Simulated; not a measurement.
# Ir2F6Tl, r2SCAN +U: a self-consistent calculation at fixed positions

Program: an electronic-structure code (development build), plane waves with its own PAW datasets. The cell is a known structure type with other elements put in, at an estimated volume. It was generated, and needn't be a real material.

## Input

Lengths are in Å, energies in eV and positions fractional. Keys for the starting density, mixing and convergence are left out.

```yaml
crystal:
  lattice:
    - [0.0, 4.047403, 4.047403]
    - [4.047403, 0.0, 4.047403]
    - [4.047403, 4.047403, 0.0]
  atoms:
    - { symbol: Ir, position: [0.25, 0.25, 0.25], spin: 1.0 }
    - { symbol: Ir, position: [0.75, 0.75, 0.75], spin: -1.0 }
    - { symbol: F, position: [0.805, 0.195, 0.195], spin: 0.0 }
    - { symbol: F, position: [0.195, 0.805, 0.195], spin: 0.0 }
    - { symbol: F, position: [0.195, 0.805, 0.805], spin: 0.0 }
    - { symbol: F, position: [0.805, 0.195, 0.805], spin: 0.0 }
    - { symbol: F, position: [0.195, 0.195, 0.805], spin: 0.0 }
    - { symbol: F, position: [0.805, 0.805, 0.195], spin: 0.0 }
    - { symbol: Tl, position: [0.0, 0.0, 0.0], spin: 0.0 }
kpoints:
  mp_grid: { grid: [4, 4, 4], shift: [0.0, 0.0, 0.0] }
magnetization:
  spin_polarized: true
scf:
  occupations: { method: fermi_dirac }
hamiltonian:
  pseudopotentials: { kind: paw }
  xc: r2scan
  hubbard:
    projectors: all-electron-ortho-atomic
    sites: [{ species: Ir, l: d, u: 1.56, j: 0.66 }]
    double_counting: amf
basis:
  ecutwfc: 500
```

## Result

- Free energy: -40167.8254 eV per cell, -4463.0917 eV per atom (its zero depends on the PAW datasets)
- Energy extrapolated to zero smearing: -40167.7428 eV per cell
- Valence electrons: 89
- k-points at the start of the run: 36 (the crystal's symmetry wasn't imposed)
- Spin: collinear
- Total spin moment of the cell: about -1.4 μB

Electrons near each atom are the smooth valence density's integral over a sphere (radii in Å: Ir 1.40, F 0.96, Tl 1.40). The spheres may overlap, only waves up to 11 Å⁻¹ are summed, and the values aren't ionic charges. The spin moments are the program's own, from other spheres that don't overlap.

| Atom | Electrons | Spin moment, μB |
|---|---|---|
| Ir 1 | 15.41 | 1.95 |
| Ir 2 | 15.41 | -1.97 |
| F 3 | 7.10 | -0.13 |
| F 4 | 7.10 | -0.13 |
| F 5 | 7.10 | -0.13 |
| F 6 | 7.10 | -0.13 |
| F 7 | 7.10 | -0.13 |
| F 8 | 7.10 | -0.13 |
| Tl 9 | 19.56 | -0.43 |

Long-wave Fourier components of the smooth valence density, as its integral over the cell times exp(-iG·r), in electrons:

| h k l | d, Å | Re | Im |
|---|---|---|---|
| 0 0 1 | 4.673 | 22.1 | 0.00 |
| 0 1 0 | 4.673 | 22.1 | 0.00 |
| 1 0 0 | 4.673 | 22.1 | 0.00 |
| 1 1 1 | 4.673 | 22.1 | 0.00 |
| 0 1 1 | 4.047 | -1.43 | 0.00 |
| 1 0 1 | 4.047 | -1.43 | 0.00 |
| 1 1 0 | 4.047 | -1.43 | 0.00 |
| 0 1 -1 | 2.862 | 19.7 | 0.00 |
| 1 0 -1 | 2.862 | 19.7 | 0.00 |
| 1 1 2 | 2.862 | 19.6 | 0.00 |
| 1 2 1 | 2.862 | 19.6 | 0.00 |
| 1 -1 0 | 2.862 | 19.7 | 0.00 |
| 2 1 1 | 2.862 | 19.6 | 0.00 |
| 0 1 2 | 2.441 | 3.48 | 0.00 |

This state isn't known to be the ground state.
